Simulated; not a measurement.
# Co2Si2Ce, PBE: a self-consistent calculation at fixed positions

Program: an electronic-structure code (development build), plane waves with its own PAW datasets. The cell is a known structure type with other elements put in, at an estimated volume. It was generated, and needn't be a real material.

## Input

Lengths are in Å, energies in eV and positions fractional. Keys for the starting density, mixing and convergence are left out.

```yaml
crystal:
  lattice:
    - [0.0, 4.14601, 0.0]
    - [4.14601, 0.0, 0.0]
    - [2.073005, 2.073005, -4.851376]
  atoms:
    - { symbol: Co, position: [0.75, 0.25, 0.5] }
    - { symbol: Co, position: [0.25, 0.75, 0.5] }
    - { symbol: Si, position: [0.3684, 0.3684, 0.2632] }
    - { symbol: Si, position: [0.6316, 0.6316, 0.7368] }
    - { symbol: Ce, position: [0.0, 0.0, 0.0] }
kpoints:
  mp_grid: { grid: [5, 5, 4], shift: [0.5, 0.5, 0.0] }
magnetization:
  spin_polarized: false
scf:
  occupations: { method: fermi_dirac }
  lower_state_search: "off"
hamiltonian:
  pseudopotentials: { kind: paw }
  xc: pbe
basis:
  ecutwfc: 420
```

## Result

- Free energy: -18103.0958 eV per cell, -3620.6192 eV per atom (its zero depends on the PAW datasets)
- Energy extrapolated to zero smearing: -18102.9564 eV per cell
- Valence electrons: 54
- k-points at the start of the run: 33
- Spin: not polarised

Electrons near each atom are the smooth valence density's integral over a sphere (radii in Å: Co 1.39, Si 1.40, Ce 1.40). The spheres may overlap, only waves up to 11 Å⁻¹ are summed, and the values aren't ionic charges.

| Atom | Electrons |
|---|---|
| Co 1 | 16.84 |
| Co 2 | 16.84 |
| Si 3 | 3.59 |
| Si 4 | 3.59 |
| Ce 5 | 9.35 |

Long-wave Fourier components of the smooth valence density, as its integral over the cell times exp(-iG·r), in electrons:

| h k l | d, Å | Re | Im |
|---|---|---|---|
| 0 0 1 | 4.851 | -22.4 | 0.00 |
| 0 1 0 | 3.812 | 3.91 | 0.00 |
| 0 1 1 | 3.812 | 3.91 | 0.00 |
| 1 0 0 | 3.812 | 3.91 | 0.00 |
| 1 0 1 | 3.812 | 3.91 | 0.00 |
| 1 1 1 | 2.932 | -18.7 | 0.00 |
| 1 -1 0 | 2.932 | -18.7 | 0.00 |
| 0 1 2 | 2.550 | 4.20 | 0.00 |
| 0 1 -1 | 2.550 | 4.20 | 0.00 |
| 1 0 2 | 2.550 | 4.20 | 0.00 |
| 1 0 -1 | 2.550 | 4.20 | 0.00 |
| 1 1 0 | 2.509 | 25.7 | 0.00 |
| 1 1 2 | 2.509 | 25.7 | 0.00 |
| 1 -1 1 | 2.509 | 25.7 | 0.00 |

This state isn't known to be the ground state.
